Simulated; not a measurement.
# NaRhRb2F6, r2SCAN: a self-consistent calculation at fixed positions

Program: an electronic-structure code (development build), plane waves with its own PAW datasets. The cell is strained, with displaced atoms. It was generated, and needn't be a real material.

## Input

Lengths are in Å, energies in eV and positions fractional. Keys for the starting density, mixing and convergence are left out.

```yaml
crystal:
  lattice:
    - [-0.028214, 4.036922, 4.061343]
    - [4.204328, -0.117252, 4.150381]
    - [4.134895, 4.056526, -0.047818]
  atoms:
    - { symbol: Na, position: [0.49409, 0.463214, 0.50763] }
    - { symbol: Rh, position: [0.971802, 0.007723, 0.987657] }
    - { symbol: Rb, position: [0.253825, 0.271221, 0.269748] }
    - { symbol: Rb, position: [0.786063, 0.715265, 0.735098] }
    - { symbol: F, position: [0.818489, 0.215488, 0.220037] }
    - { symbol: F, position: [0.248106, 0.772904, 0.212514] }
    - { symbol: F, position: [0.259192, 0.7536, 0.727539] }
    - { symbol: F, position: [0.770035, 0.211263, 0.767974] }
    - { symbol: F, position: [0.260218, 0.222372, 0.765388] }
    - { symbol: F, position: [0.761048, 0.726869, 0.200789] }
kpoints:
  mp_grid: { grid: [4, 4, 4], shift: [0.5, 0.5, 0.0] }
magnetization:
  spin_polarized: false
scf:
  occupations: { method: fermi_dirac }
  lower_state_search: "off"
hamiltonian:
  pseudopotentials: { kind: paw }
  xc: r2scan
basis:
  ecutwfc: 500
```

## Result

- Free energy: -19325.5477 eV per cell, -1932.5548 eV per atom (its zero depends on the PAW datasets)
- Energy extrapolated to zero smearing: -19325.5476 eV per cell
- Valence electrons: 86
- k-points at the start of the run: 32
- Spin: not polarised

Electrons near each atom are the smooth valence density's integral over a sphere (radii in Å: Na 1.40, Rh 1.40, Rb 1.40, F 0.96). The spheres may overlap, only waves up to 11 Å⁻¹ are summed, and the values aren't ionic charges.

| Atom | Electrons |
|---|---|
| Na 1 | 8.76 |
| Rh 2 | 16.97 |
| Rb 3 | 7.49 |
| Rb 4 | 7.49 |
| F 5 | 6.78 |
| F 6 | 6.74 |
| F 7 | 6.72 |
| F 8 | 6.91 |
| F 9 | 6.74 |
| F 10 | 6.72 |

Long-wave Fourier components of the smooth valence density, as its integral over the cell times exp(-iG·r), in electrons:

| h k l | d, Å | Re | Im |
|---|---|---|---|
| 0 1 0 | 4.886 | 8.17 | -2.07 |
| 0 0 1 | 4.779 | 9.66 | 1.89 |
| 1 0 0 | 4.747 | 10.2 | 1.17 |
| 1 1 1 | 4.704 | 5.79 | 0.40 |
| 0 1 1 | 4.183 | 21.4 | 2.82 |
| 1 1 0 | 4.128 | 20.7 | 1.49 |
| 1 0 1 | 4.103 | 20.8 | 4.19 |
| 1 -1 0 | 2.964 | 14.7 | 1.90 |
| 0 1 -1 | 2.959 | 14.8 | -0.18 |
| 1 2 1 | 2.952 | 13.7 | 0.19 |
| 1 0 -1 | 2.924 | 15.1 | 5.54 |
| 1 1 2 | 2.895 | 12.3 | 2.96 |
| 2 1 1 | 2.863 | 12.4 | 0.05 |
| 0 2 1 | 2.546 | 4.39 | -3.77 |

This state isn't known to be the ground state.
